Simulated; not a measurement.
# Ba2FeMoO6, PBE: a self-consistent calculation at fixed positions

Program: an electronic-structure code (development build), plane waves with its own PAW datasets. The cell matches entry 1533033 of the Crystallography Open Database, at 0.994 times its volume per atom.

## Input

Lengths are in Å, energies in eV and positions fractional. Keys for the starting density, mixing and convergence are left out.

```yaml
crystal:
  lattice:
    - [0.0, 4.026259, 4.026259]
    - [4.026259, 0.0, 4.026259]
    - [4.026259, 4.026259, 0.0]
  atoms:
    - { symbol: Ba, position: [0.25, 0.25, 0.25] }
    - { symbol: Ba, position: [0.75, 0.75, 0.75] }
    - { symbol: Fe, position: [0.5, 0.5, 0.5] }
    - { symbol: Mo, position: [0.0, 0.0, 0.0] }
    - { symbol: O, position: [0.7568, 0.2432, 0.2432] }
    - { symbol: O, position: [0.2432, 0.7568, 0.2432] }
    - { symbol: O, position: [0.2432, 0.7568, 0.7568] }
    - { symbol: O, position: [0.7568, 0.2432, 0.7568] }
    - { symbol: O, position: [0.2432, 0.2432, 0.7568] }
    - { symbol: O, position: [0.7568, 0.7568, 0.2432] }
kpoints:
  mp_grid: { grid: [4, 4, 4], shift: [0.0, 0.0, 0.0] }
magnetization:
  spin_polarized: false
scf:
  occupations: { method: fermi_dirac }
  lower_state_search: "off"
hamiltonian:
  pseudopotentials: { kind: paw }
  xc: pbe
basis:
  ecutwfc: 420
```

## Result

- Free energy: -24747.3887 eV per cell, -2474.7389 eV per atom (its zero depends on the PAW datasets)
- Energy extrapolated to zero smearing: -24747.3560 eV per cell
- Valence electrons: 86
- k-points at the start of the run: 8
- Spin: not polarised

Electrons near each atom are the smooth valence density's integral over a sphere (radii in Å: Ba 1.40, Fe 1.40, Mo 1.40, O 0.95). The spheres may overlap, only waves up to 11 Å⁻¹ are summed, and the values aren't ionic charges.

| Atom | Electrons |
|---|---|
| Ba 1 | 7.41 |
| Ba 2 | 7.41 |
| Fe 3 | 15.81 |
| Mo 4 | 13.47 |
| O 5 | 5.69 |
| O 6 | 5.69 |
| O 7 | 5.69 |
| O 8 | 5.69 |
| O 9 | 5.69 |
| O 10 | 5.69 |

Long-wave Fourier components of the smooth valence density, as its integral over the cell times exp(-iG·r), in electrons:

| h k l | d, Å | Re | Im |
|---|---|---|---|
| 0 0 1 | 4.649 | -1.80 | 0.00 |
| 0 1 0 | 4.649 | -1.80 | 0.00 |
| 1 0 0 | 4.649 | -1.80 | 0.00 |
| 1 1 1 | 4.649 | -1.80 | 0.00 |
| 0 1 1 | 4.026 | 22.3 | 0.00 |
| 1 0 1 | 4.026 | 22.3 | 0.00 |
| 1 1 0 | 4.026 | 22.3 | 0.00 |
| 0 1 -1 | 2.847 | 15.7 | 0.00 |
| 1 0 -1 | 2.847 | 15.7 | 0.00 |
| 1 1 2 | 2.847 | 15.7 | 0.00 |
| 1 2 1 | 2.847 | 15.7 | 0.00 |
| 1 -1 0 | 2.847 | 15.7 | 0.00 |
| 2 1 1 | 2.847 | 15.7 | 0.00 |
| 0 1 2 | 2.428 | -4.39 | 0.00 |

This state isn't known to be the ground state.
